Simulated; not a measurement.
# NSi, r2SCAN: a self-consistent calculation at fixed positions

Program: an electronic-structure code (development build), plane waves with its own PAW datasets. The cell is a known structure type with other elements put in, at an estimated volume, with no exact symmetry. It was generated, and needn't be a real material.

## Input

Lengths are in Å, energies in eV and positions fractional. Keys for the starting density, mixing and convergence are left out.

```yaml
crystal:
  lattice:
    - [-0.07152211, 2.09586731, 2.06225957]
    - [2.05289002, -0.02299872, 2.01373618]
    - [2.00156657, 1.99602047, 0.02832473]
  atoms:
    - { symbol: "N", position: [0.484062, 0.514263, 0.499254] }
    - { symbol: Si, position: [0.00753, 0.995761, 0.993142] }
kpoints:
  mp_grid: { grid: [7, 7, 8], shift: [0.5, 0.0, 0.0] }
magnetization:
  spin_polarized: false
scf:
  occupations: { method: fermi_dirac, width: 0.05 }
  lower_state_search: "off"
hamiltonian:
  pseudopotentials: { kind: paw }
  xc: r2scan
basis:
  ecutwfc: 500
```

## Result

- Free energy: -1022.6734 eV per cell, -511.3367 eV per atom (its zero depends on the PAW datasets)
- Energy extrapolated to zero smearing: -1022.6705 eV per cell
- Valence electrons: 9
- k-points at the start of the run: 197
- Spin: not polarised

Electrons near each atom are the smooth valence density's integral over a sphere (radii in Å: N 1.02, Si 1.40). The spheres may overlap, only waves up to 11 Å⁻¹ are summed, and the values aren't ionic charges.

| Atom | Electrons |
|---|---|
| N 1 | 5.13 |
| Si 2 | 4.27 |

Long-wave Fourier components of the smooth valence density, as its integral over the cell times exp(-iG·r), in electrons:

| h k l | d, Å | Re | Im |
|---|---|---|---|
| 1 0 0 | 2.448 | -2.32 | -0.29 |
| 0 1 0 | 2.372 | -2.29 | 0.25 |
| 1 1 1 | 2.339 | -2.29 | -0.03 |
| 0 0 1 | 2.295 | -2.28 | 0.00 |
| 0 1 1 | 2.060 | 2.34 | -0.20 |
| 1 0 1 | 2.054 | 2.32 | 0.25 |
| 1 1 0 | 2.023 | 2.26 | 0.02 |
| 1 -1 0 | 1.500 | 0.83 | 0.22 |
| 2 1 1 | 1.469 | 0.76 | 0.12 |
| 1 0 -1 | 1.449 | 0.70 | 0.10 |
| 1 2 1 | 1.438 | 0.67 | -0.08 |
| 0 1 -1 | 1.415 | 0.61 | -0.07 |
| 1 1 2 | 1.413 | 0.61 | 0.00 |
| 2 0 1 | 1.272 | -0.69 | -0.11 |

This state isn't known to be the ground state.
